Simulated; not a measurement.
# Ga2Cs2S4Ag, HSE06: a self-consistent calculation at fixed positions

Program: an electronic-structure code (development build), plane waves with its own PAW datasets. The cell is a crystal's, with a point defect. It was generated, and needn't be a real material.

## Input

Lengths are in Å, energies in eV and positions fractional. Keys for the starting density, mixing and convergence are left out.

```yaml
crystal:
  lattice:
    - [3.819922, 6.388546, -0.025638]
    - [3.80818, -6.381407, 0.009794]
    - [2.38102, 0.017982, -5.633726]
  atoms:
    - { symbol: Ga, position: [0.990128, 0.0019, 0.767484] }
    - { symbol: Ga, position: [0.007838, 0.986968, 0.246627] }
    - { symbol: Cs, position: [0.329572, 0.636805, 0.721632] }
    - { symbol: Cs, position: [0.650398, 0.373533, 0.268026] }
    - { symbol: S, position: [0.27687, 0.09206, 0.897198] }
    - { symbol: S, position: [0.920238, 0.731086, 0.584546] }
    - { symbol: S, position: [0.719313, 0.911056, 0.077827] }
    - { symbol: S, position: [0.086256, 0.278097, 0.412191] }
    - { symbol: Ag, position: [0.097618, 0.633475, 0.353713] }
kpoints:
  mp_grid: { grid: [2, 2, 2], shift: [0, 0, 0] }
magnetization:
  spin_polarized: false
scf:
  occupations: { method: gaussian, width: 0.0237 }
hamiltonian:
  pseudopotentials: { kind: paw }
  xc: hse06
basis:
  ecutwfc: 420
```

## Result

The hybrid ran on the mesh above. Its free energy and density were then corrected to a 3×3×3 mesh, by adding the change that a PBE run showed between the two meshes.

- Free energy: -30128.1705 eV per cell, -3347.5745 eV per atom (its zero depends on the PAW datasets)
- Valence electrons: 87
- k-points at the start of the run: 8
- Spin: not polarised

Electrons near each atom are the smooth valence density's integral over a sphere (radii in Å: Ga 1.40, Cs 1.40, S 1.32, Ag 1.40). The spheres may overlap, only waves up to 11 Å⁻¹ are summed, and the values aren't ionic charges.

| Atom | Electrons |
|---|---|
| Ga 1 | 12.34 |
| Ga 2 | 12.17 |
| Cs 3 | 6.69 |
| Cs 4 | 6.70 |
| S 5 | 5.37 |
| S 6 | 5.60 |
| S 7 | 5.38 |
| S 8 | 5.36 |
| Ag 9 | 18.26 |

Long-wave Fourier components of the smooth valence density, as its integral over the cell times exp(-iG·r), in electrons:

| h k l | d, Å | Re | Im |
|---|---|---|---|
| 1 -1 0 | 6.385 | 10.6 | -4.67 |
| 0 1 0 | 6.153 | 9.79 | 13.7 |
| 1 0 0 | 6.151 | 37.0 | -10.3 |
| 0 0 1 | 5.629 | -10.5 | -12.9 |
| 1 0 1 | 5.127 | -10.5 | -3.51 |
| 0 1 1 | 5.108 | 17.2 | 2.12 |
| 1 -1 1 | 4.234 | 4.50 | 13.5 |
| 1 -1 -1 | 4.211 | 17.0 | -9.02 |
| 1 1 1 | 3.698 | 10.4 | -7.49 |
| 1 -2 0 | 3.640 | 32.5 | 12.1 |
| 2 -1 0 | 3.639 | 12.6 | 5.88 |
| 0 1 -1 | 3.589 | 11.7 | -14.7 |
| 1 0 -1 | 3.582 | -12.4 | 14.4 |
| 1 1 0 | 3.510 | 17.0 | 15.1 |

This state isn't known to be the ground state.
